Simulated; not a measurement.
# Na2Si6P6, PBE: a self-consistent calculation at fixed positions

Program: an electronic-structure code (development build), plane waves with its own PAW datasets. The cell is a known structure type with other elements put in, then strained and with its atoms displaced. It was generated, and needn't be a real material.

## Input

Lengths are in Å, energies in eV and positions fractional. Keys for the starting density, mixing and convergence are left out.

```yaml
crystal:
  lattice:
    - [3.60541, 0.001505, -0.005732]
    - [0.003488, 8.31291, -0.027354]
    - [-0.016325, -0.033619, 10.299652]
  atoms:
    - { symbol: Na, position: [0.970659, 0.389609, 0.009562] }
    - { symbol: Na, position: [0.004111, 0.617357, 0.49095] }
    - { symbol: Si, position: [0.440887, 0.178015, 0.412298] }
    - { symbol: Si, position: [0.504812, 0.800417, 0.913089] }
    - { symbol: Si, position: [0.984244, 0.716982, 0.235343] }
    - { symbol: Si, position: [0.030026, 0.280811, 0.718276] }
    - { symbol: Si, position: [0.048524, 0.017698, 0.136608] }
    - { symbol: Si, position: [0.97825, 0.004725, 0.642796] }
    - { symbol: P, position: [0.00475, 0.236973, 0.289654] }
    - { symbol: P, position: [0.008332, 0.763777, 0.774637] }
    - { symbol: P, position: [0.509995, 0.070709, 0.040465] }
    - { symbol: P, position: [0.484705, 0.924332, 0.501035] }
    - { symbol: P, position: [0.49488, 0.610883, 0.071606] }
    - { symbol: P, position: [0.484016, 0.385187, 0.567213] }
kpoints:
  mp_grid: { grid: [5, 2, 2], shift: [0.5, 0.0, 0.0] }
magnetization:
  spin_polarized: false
scf:
  occupations: { method: fermi_dirac, width: 0.0952 }
  lower_state_search: "off"
hamiltonian:
  pseudopotentials: { kind: paw }
  xc: pbe
basis:
  ecutwfc: 420
```

## Result

- Free energy: -11322.0665 eV per cell, -808.7190 eV per atom (its zero depends on the PAW datasets)
- Energy extrapolated to zero smearing: -11322.0652 eV per cell
- Valence electrons: 72
- k-points at the start of the run: 12
- Spin: not polarised

Electrons near each atom are the smooth valence density's integral over a sphere (radii in Å: Na 1.40, Si 1.40, P 1.39). The spheres may overlap, only waves up to 11 Å⁻¹ are summed, and the values aren't ionic charges.

| Atom | Electrons |
|---|---|
| Na 1 | 8.33 |
| Na 2 | 8.34 |
| Si 3 | 3.68 |
| Si 4 | 3.41 |
| Si 5 | 2.92 |
| Si 6 | 3.09 |
| Si 7 | 3.78 |
| Si 8 | 3.32 |
| P 9 | 4.72 |
| P 10 | 4.56 |
| P 11 | 4.87 |
| P 12 | 4.54 |
| P 13 | 4.50 |
| P 14 | 4.49 |

Long-wave Fourier components of the smooth valence density, as its integral over the cell times exp(-iG·r), in electrons:

| h k l | d, Å | Re | Im |
|---|---|---|---|
| 0 0 1 | 10.299 | -0.88 | -2.17 |
| 0 1 0 | 8.313 | -3.08 | -0.03 |
| 0 1 -1 | 6.489 | 2.67 | -2.31 |
| 0 1 1 | 6.448 | -3.74 | -2.57 |
| 0 0 2 | 5.150 | 16.8 | -6.47 |
| 0 1 -2 | 4.391 | -6.86 | 0.19 |
| 0 1 2 | 4.365 | -10.8 | 0.14 |
| 0 2 0 | 4.156 | -1.84 | -0.92 |
| 0 2 -1 | 3.863 | 7.57 | 7.91 |
| 0 2 1 | 3.846 | -5.53 | 6.35 |
| 1 0 0 | 3.605 | 12.5 | -0.49 |
| 0 0 3 | 3.433 | 0.20 | -4.35 |
| 1 0 -1 | 3.406 | -0.34 | 2.27 |
| 1 0 1 | 3.400 | -0.71 | 1.92 |

This state isn't known to be the ground state.
